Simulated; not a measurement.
# SiZrH2O6, r2SCAN: a self-consistent calculation at fixed positions

Program: an electronic-structure code (development build), plane waves with its own PAW datasets. The cell is a crystal's, with a point defect. It was generated, and needn't be a real material.

## Input

Lengths are in Å, energies in eV and positions fractional. Keys for the starting density, mixing and convergence are left out.

```yaml
crystal:
  lattice:
    - [5.385976, -0.002503, 0.054474]
    - [-2.695156, 4.725201, -0.033834]
    - [0.056093, -0.007843, 5.588917]
  atoms:
    - { symbol: Si, position: [0.341007, 0.663481, 0.300997] }
    - { symbol: Zr, position: [0.992869, 0.004389, 0.993524] }
    - { symbol: H, position: [0.329705, 0.661244, 0.562135] }
    - { symbol: H, position: [0.657114, 0.321203, 0.449846] }
    - { symbol: O, position: [0.180019, 0.828381, 0.223256] }
    - { symbol: O, position: [0.177611, 0.353943, 0.216057] }
    - { symbol: O, position: [0.640609, 0.816496, 0.204353] }
    - { symbol: O, position: [0.823591, 0.194227, 0.788978] }
    - { symbol: O, position: [0.817708, 0.625823, 0.786263] }
    - { symbol: O, position: [0.361612, 0.184549, 0.795593] }
kpoints:
  mp_grid: { grid: [4, 4, 3], shift: [0.5, 0.0, 0.5] }
magnetization:
  spin_polarized: false
scf:
  occupations: { method: fermi_dirac }
  lower_state_search: "off"
hamiltonian:
  pseudopotentials: { kind: paw }
  xc: r2scan
basis:
  ecutwfc: 500
```

## Result

- Free energy: -8267.3564 eV per cell, -826.7356 eV per atom (its zero depends on the PAW datasets)
- Energy extrapolated to zero smearing: -8267.2009 eV per cell
- Valence electrons: 54
- k-points at the start of the run: 24
- Spin: not polarised

Electrons near each atom are the smooth valence density's integral over a sphere (radii in Å: Si 1.40, Zr 1.40, H 0.66, O 0.95). The spheres may overlap, only waves up to 11 Å⁻¹ are summed, and the values aren't ionic charges.

| Atom | Electrons |
|---|---|
| Si 1 | 7.69 |
| Zr 2 | 10.39 |
| H 3 | 0.72 |
| H 4 | 0.25 |
| O 5 | 5.78 |
| O 6 | 5.87 |
| O 7 | 5.95 |
| O 8 | 5.33 |
| O 9 | 5.29 |
| O 10 | 5.34 |

Long-wave Fourier components of the smooth valence density, as its integral over the cell times exp(-iG·r), in electrons:

| h k l | d, Å | Re | Im |
|---|---|---|---|
| 0 0 1 | 5.588 | 14.7 | -2.24 |
| 0 1 0 | 4.724 | 8.29 | 1.16 |
| 1 -1 0 | 4.680 | 8.92 | 2.30 |
| 1 0 0 | 4.677 | 8.84 | -1.78 |
| 1 -1 1 | 3.622 | 19.2 | -0.18 |
| 1 0 1 | 3.615 | -3.07 | 2.16 |
| 0 1 -1 | 3.613 | -2.75 | -0.95 |
| 0 1 1 | 3.603 | 19.2 | -1.52 |
| 1 0 -1 | 3.558 | 18.4 | 0.63 |
| 1 -1 -1 | 3.555 | -2.22 | 0.11 |
| 0 0 2 | 2.794 | -16.7 | 0.95 |
| 1 -2 0 | 2.720 | -0.68 | 0.22 |
| 1 1 0 | 2.717 | -0.91 | -1.09 |
| 2 -1 0 | 2.693 | -1.07 | -0.05 |

This state isn't known to be the ground state.
